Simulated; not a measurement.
# NbF5Rb2, PBE0: a self-consistent calculation at fixed positions

Program: an electronic-structure code (development build), plane waves with its own PAW datasets. The cell is a crystal's, with a point defect. It was generated, and needn't be a real material.

## Input

Lengths are in Å, energies in eV and positions fractional. Keys for the starting density, mixing and convergence are left out.

```yaml
crystal:
  lattice:
    - [3.106226, 5.391822, 0.005769]
    - [-3.117454, 5.398304, 0.005703]
    - [5.2e-05, 0.005237, 4.940514]
  atoms:
    - { symbol: Nb, position: [0.011361, 0.979456, 0.998865] }
    - { symbol: F, position: [0.143008, 0.162358, 0.189497] }
    - { symbol: F, position: [0.69446, 0.153532, 0.200004] }
    - { symbol: F, position: [0.850927, 0.289195, 0.77937] }
    - { symbol: F, position: [0.306631, 0.852172, 0.793711] }
    - { symbol: F, position: [0.836733, 0.861095, 0.815847] }
    - { symbol: Rb, position: [0.318284, 0.321865, 0.658678] }
    - { symbol: Rb, position: [0.660961, 0.669303, 0.33357] }
kpoints:
  mp_grid: { grid: [2, 2, 3], shift: [0, 0, 0] }
magnetization:
  spin_polarized: false
scf:
  occupations: { method: fermi_dirac }
hamiltonian:
  pseudopotentials: { kind: paw }
  xc: pbe0
total_charge: -1
basis:
  ecutwfc: 420
```

## Result

The hybrid ran on the mesh above. Its free energy and density were then corrected to a 4×4×4 mesh, by adding the change that a PBE run showed between the two meshes.

- Free energy: -15133.7221 eV per cell, -1891.7153 eV per atom (its zero depends on the PAW datasets)
- Valence electrons: 67
- k-points at the start of the run: 8
- Spin: not polarised

Electrons near each atom are the smooth valence density's integral over a sphere (radii in Å: Nb 1.40, F 0.96, Rb 1.40). The spheres may overlap, only waves up to 11 Å⁻¹ are summed, and the values aren't ionic charges.

| Atom | Electrons |
|---|---|
| Nb 1 | 12.24 |
| F 2 | 6.80 |
| F 3 | 6.79 |
| F 4 | 6.79 |
| F 5 | 6.82 |
| F 6 | 6.84 |
| Rb 7 | 7.47 |
| Rb 8 | 7.47 |

Long-wave Fourier components of the smooth valence density, as its integral over the cell times exp(-iG·r), in electrons:

| h k l | d, Å | Re | Im |
|---|---|---|---|
| 0 1 0 | 5.396 | 17.5 | -5.84 |
| 1 1 0 | 5.395 | 10.0 | -5.11 |
| 1 0 0 | 5.386 | 10.8 | 4.47 |
| 0 0 1 | 4.941 | 12.9 | 5.93 |
| 1 1 1 | 3.647 | 8.71 | 3.13 |
| 0 1 1 | 3.646 | 10.1 | -0.42 |
| 1 0 1 | 3.643 | 16.9 | 4.49 |
| 0 1 -1 | 3.642 | 19.2 | 0.17 |
| 1 1 -1 | 3.640 | 15.3 | -2.99 |
| 1 0 -1 | 3.639 | 7.98 | -2.11 |
| 1 2 0 | 3.117 | 10.7 | 0.46 |
| 1 -1 0 | 3.112 | 10.5 | 2.38 |
| 2 1 0 | 3.111 | -0.33 | 1.28 |
| 0 2 0 | 2.698 | -9.62 | 4.31 |

This state isn't known to be the ground state.
